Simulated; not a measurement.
# B6V4, r2SCAN: a self-consistent calculation at fixed positions

Program: an electronic-structure code (development build), plane waves with its own PAW datasets. The cell matches entry 1510956 of the Crystallography Open Database, at 1.031 times its volume per atom.

## Input

Lengths are in Å, energies in eV and positions fractional. Keys for the starting density, mixing and convergence are left out.

```yaml
crystal:
  lattice:
    - [3.091472, 0.0, 0.0]
    - [1.545736, -9.309575, 0.0]
    - [0.0, 0.0, -3.014688]
  atoms:
    - { symbol: B, position: [0.02351, 0.95298, 0.75] }
    - { symbol: B, position: [0.97649, 0.04702, 0.25] }
    - { symbol: V, position: [0.42935, 0.1413, 0.75] }
    - { symbol: V, position: [0.57065, 0.8587, 0.25] }
    - { symbol: B, position: [0.11779, 0.76442, 0.75] }
    - { symbol: B, position: [0.88221, 0.23558, 0.25] }
    - { symbol: V, position: [0.70498, 0.59004, 0.75] }
    - { symbol: V, position: [0.29502, 0.40996, 0.25] }
    - { symbol: B, position: [0.83138, 0.33724, 0.75] }
    - { symbol: B, position: [0.16862, 0.66276, 0.25] }
kpoints:
  mp_grid: { grid: [6, 2, 6], shift: [0.5, 0.5, 0.0] }
magnetization:
  spin_polarized: false
scf:
  occupations: { method: fermi_dirac }
  lower_state_search: "off"
hamiltonian:
  pseudopotentials: { kind: paw }
  xc: r2scan
basis:
  ecutwfc: 500
```

## Result

- Free energy: -12615.9346 eV per cell, -1261.5935 eV per atom (its zero depends on the PAW datasets)
- Energy extrapolated to zero smearing: -12615.8708 eV per cell
- Valence electrons: 70
- k-points at the start of the run: 24
- Spin: not polarised

Electrons near each atom are the smooth valence density's integral over a sphere (radii in Å: B 1.15, V 1.40). The spheres may overlap, only waves up to 11 Å⁻¹ are summed, and the values aren't ionic charges.

| Atom | Electrons |
|---|---|
| B 1 | 3.46 |
| B 2 | 3.46 |
| V 3 | 12.70 |
| V 4 | 12.70 |
| B 5 | 3.46 |
| B 6 | 3.46 |
| V 7 | 12.71 |
| V 8 | 12.71 |
| B 9 | 3.29 |
| B 10 | 3.29 |

Long-wave Fourier components of the smooth valence density, as its integral over the cell times exp(-iG·r), in electrons:

| h k l | d, Å | Re | Im |
|---|---|---|---|
| 0 1 0 | 9.310 | -2.38 | 0.00 |
| 0 2 0 | 4.655 | 2.08 | 0.00 |
| 0 3 0 | 3.103 | -8.95 | 0.00 |
| 1 0 0 | 3.050 | -13.6 | 0.00 |
| 1 1 0 | 3.050 | -13.6 | 0.00 |
| 0 1 1 | 2.868 | 2.69 | 0.00 |
| 0 1 -1 | 2.868 | -2.69 | 0.00 |
| 1 2 0 | 2.767 | 6.34 | 0.00 |
| 1 -1 0 | 2.767 | 6.34 | 0.00 |
| 0 2 1 | 2.530 | 23.8 | 0.00 |
| 0 2 -1 | 2.530 | -23.8 | 0.00 |
| 1 3 0 | 2.379 | -4.39 | 0.00 |
| 1 -2 0 | 2.379 | -4.39 | 0.00 |
| 0 4 0 | 2.327 | -19.5 | 0.00 |

This state isn't known to be the ground state.
